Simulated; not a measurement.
# Bi4MnS7, a composed functional: a self-consistent calculation at fixed positions

Program: an electronic-structure code (development build), plane waves with its own PAW datasets. The cell is strained, with displaced atoms. It was generated, and needn't be a real material.

## Input

Lengths are in Å, energies in eV and positions fractional. Keys for the starting density, mixing and convergence are left out.

```yaml
crystal:
  lattice:
    - [-0.001058, 3.981356, -0.000537]
    - [6.484045, -1.9924, -0.00092]
    - [3.027201, 0.000743, -11.484117]
  atoms:
    - { symbol: Bi, position: [0.121312, 0.233703, 0.071638], spin: 0.0 }
    - { symbol: Bi, position: [0.9094, 0.760847, 0.938924], spin: 0.0 }
    - { symbol: Bi, position: [0.391994, 0.68231, 0.324284], spin: 0.0 }
    - { symbol: Bi, position: [0.635531, 0.351876, 0.664868], spin: 0.0 }
    - { symbol: Mn, position: [0.974024, 0.00654, 0.496675], spin: 4.5 }
    - { symbol: S, position: [0.923464, 0.914024, 0.305713], spin: 0.0 }
    - { symbol: S, position: [0.018696, 0.023536, 0.713477], spin: 0.0 }
    - { symbol: S, position: [0.242653, 0.51412, 0.859785], spin: 0.0 }
    - { symbol: S, position: [0.77652, 0.517946, 0.138114], spin: 0.0 }
    - { symbol: S, position: [0.327776, 0.722178, 0.555108], spin: 0.0 }
    - { symbol: S, position: [0.592988, 0.327701, 0.46254], spin: 0.0 }
    - { symbol: S, position: [0.500639, 0.000854, 0.012157], spin: 0.0 }
kpoints:
  mp_grid: { grid: [5, 3, 2], shift: [0.0, 0.0, 0.0] }
magnetization:
  spin_polarized: true
scf:
  occupations: { method: fermi_dirac, width: 0.0639 }
hamiltonian:
  pseudopotentials: { kind: paw }
  xc:
    exchange: { pbe: { weight: 1.0, kappa: 0.549, mu: 0.2283 } }
    correlation: { pbe: 1.0 }
basis:
  ecutwfc: 420
```

## Result

- Free energy: -59794.2160 eV per cell, -4982.8513 eV per atom (its zero depends on the PAW datasets)
- Energy extrapolated to zero smearing: -59794.2149 eV per cell
- Valence electrons: 117
- k-points at the start of the run: 16
- Spin: collinear
- Total spin moment of the cell: about 5.0 μB

Electrons near each atom are the smooth valence density's integral over a sphere (radii in Å: Bi 1.40, Mn 1.40, S 1.32). The spheres may overlap, only waves up to 11 Å⁻¹ are summed, and the values aren't ionic charges. The spin moments are the program's own, from other spheres that don't overlap.

| Atom | Electrons | Spin moment, μB |
|---|---|---|
| Bi 1 | 12.66 | 0.00 |
| Bi 2 | 12.74 | 0.00 |
| Bi 3 | 12.87 | 0.01 |
| Bi 4 | 12.65 | 0.02 |
| Mn 5 | 13.84 | 4.19 |
| S 6 | 5.60 | 0.02 |
| S 7 | 5.23 | 0.04 |
| S 8 | 5.20 | 0.01 |
| S 9 | 5.29 | 0.01 |
| S 10 | 5.20 | 0.06 |
| S 11 | 5.31 | 0.04 |
| S 12 | 5.33 | 0.01 |

Long-wave Fourier components of the smooth valence density, as its integral over the cell times exp(-iG·r), in electrons:

| h k l | d, Å | Re | Im |
|---|---|---|---|
| 0 0 1 | 11.484 | -3.39 | -1.17 |
| 0 1 0 | 6.269 | 3.96 | 4.20 |
| 0 1 1 | 6.209 | 2.89 | -1.18 |
| 0 0 2 | 5.742 | 19.5 | -2.13 |
| 0 1 -1 | 4.993 | -14.6 | 1.91 |
| 0 1 2 | 4.903 | -13.2 | -0.92 |
| 0 0 3 | 3.828 | 11.6 | -0.59 |
| 1 -1 0 | 3.795 | 19.6 | -0.73 |
| 1 0 0 | 3.794 | 11.9 | 1.67 |
| 0 1 -2 | 3.781 | 40.5 | -3.68 |
| 0 1 3 | 3.716 | -29.9 | 1.17 |
| 1 -1 -1 | 3.689 | -14.9 | -0.40 |
| 1 0 1 | 3.689 | 0.84 | -1.84 |
| 1 -1 1 | 3.524 | 13.5 | -3.33 |

This state isn't known to be the ground state.
